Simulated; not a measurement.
# Pd2La2Se2C2, PBE: a self-consistent calculation at fixed positions

Program: an electronic-structure code (development build), plane waves with its own PAW datasets. The cell is a known structure type with other elements put in, at an estimated volume. It was generated, and needn't be a real material.

## Input

Lengths are in Å, energies in eV and positions fractional. Keys for the starting density, mixing and convergence are left out.

```yaml
crystal:
  lattice:
    - [4.029235, 0.0, 0.0]
    - [0.0, 4.029235, 0.0]
    - [0.0, 0.0, 8.715551]
  atoms:
    - { symbol: Pd, position: [0.25, 0.75, 0.5], spin: 1, spin_axis: [-0.56126, -0.82127, 0.10247] }
    - { symbol: Pd, position: [0.75, 0.25, 0.5], spin: 1, spin_axis: [0.34805, -0.64245, 0.68273] }
    - { symbol: La, position: [0.25, 0.25, 0.1398] }
    - { symbol: La, position: [0.75, 0.75, 0.8602] }
    - { symbol: Se, position: [0.25, 0.25, 0.6698] }
    - { symbol: Se, position: [0.75, 0.75, 0.3302] }
    - { symbol: C, position: [0.25, 0.75, 0.0] }
    - { symbol: C, position: [0.75, 0.25, 0.0] }
kpoints:
  mp_grid: { grid: [5, 5, 2], shift: [0.5, 0.5, 0.5] }
magnetization:
  noncollinear: true
  spin_orbit: false
scf:
  occupations: { method: fermi_dirac }
hamiltonian:
  pseudopotentials: { kind: paw }
  xc: pbe
basis:
  ecutwfc: 420
```

## Result

- Free energy: -37885.0756 eV per cell, -4735.6345 eV per atom (its zero depends on the PAW datasets)
- Energy extrapolated to zero smearing: -37884.9418 eV per cell
- Valence electrons: 98
- k-points at the start of the run: 6
- Spin: spinor wavefunctions, with every site's spin moment under 0.01 μB

Electrons near each atom are the smooth valence density's integral over a sphere (radii in Å: Pd 1.40, La 1.40, Se 1.40, C 1.06). The spheres may overlap, only waves up to 11 Å⁻¹ are summed, and the values aren't ionic charges.

| Atom | Electrons |
|---|---|
| Pd 1 | 17.50 |
| Pd 2 | 17.50 |
| La 3 | 8.57 |
| La 4 | 8.57 |
| Se 5 | 15.19 |
| Se 6 | 15.19 |
| C 7 | 3.66 |
| C 8 | 3.66 |

Long-wave Fourier components of the smooth valence density, as its integral over the cell times exp(-iG·r), in electrons:

| h k l | d, Å | Re | Im |
|---|---|---|---|
| 0 0 1 | 8.716 | -28.7 | 0.00 |
| 0 0 2 | 4.358 | 19.1 | 0.00 |
| 0 1 1 | 3.657 | 12.9 | 0.00 |
| 0 1 -1 | 3.657 | -12.9 | 0.00 |
| 1 0 1 | 3.657 | 12.9 | 0.00 |
| 1 0 -1 | 3.657 | -12.9 | 0.00 |
| 0 1 2 | 2.958 | -25.9 | 0.00 |
| 0 1 -2 | 2.958 | 25.9 | 0.00 |
| 1 0 2 | 2.958 | -25.9 | 0.00 |
| 1 0 -2 | 2.958 | 25.9 | 0.00 |
| 0 0 3 | 2.905 | -3.62 | 0.00 |
| 1 1 0 | 2.849 | -1.54 | 0.00 |
| 1 -1 0 | 2.849 | 1.54 | 0.00 |
| 1 1 1 | 2.708 | -11.6 | 0.00 |

This state isn't known to be the ground state.
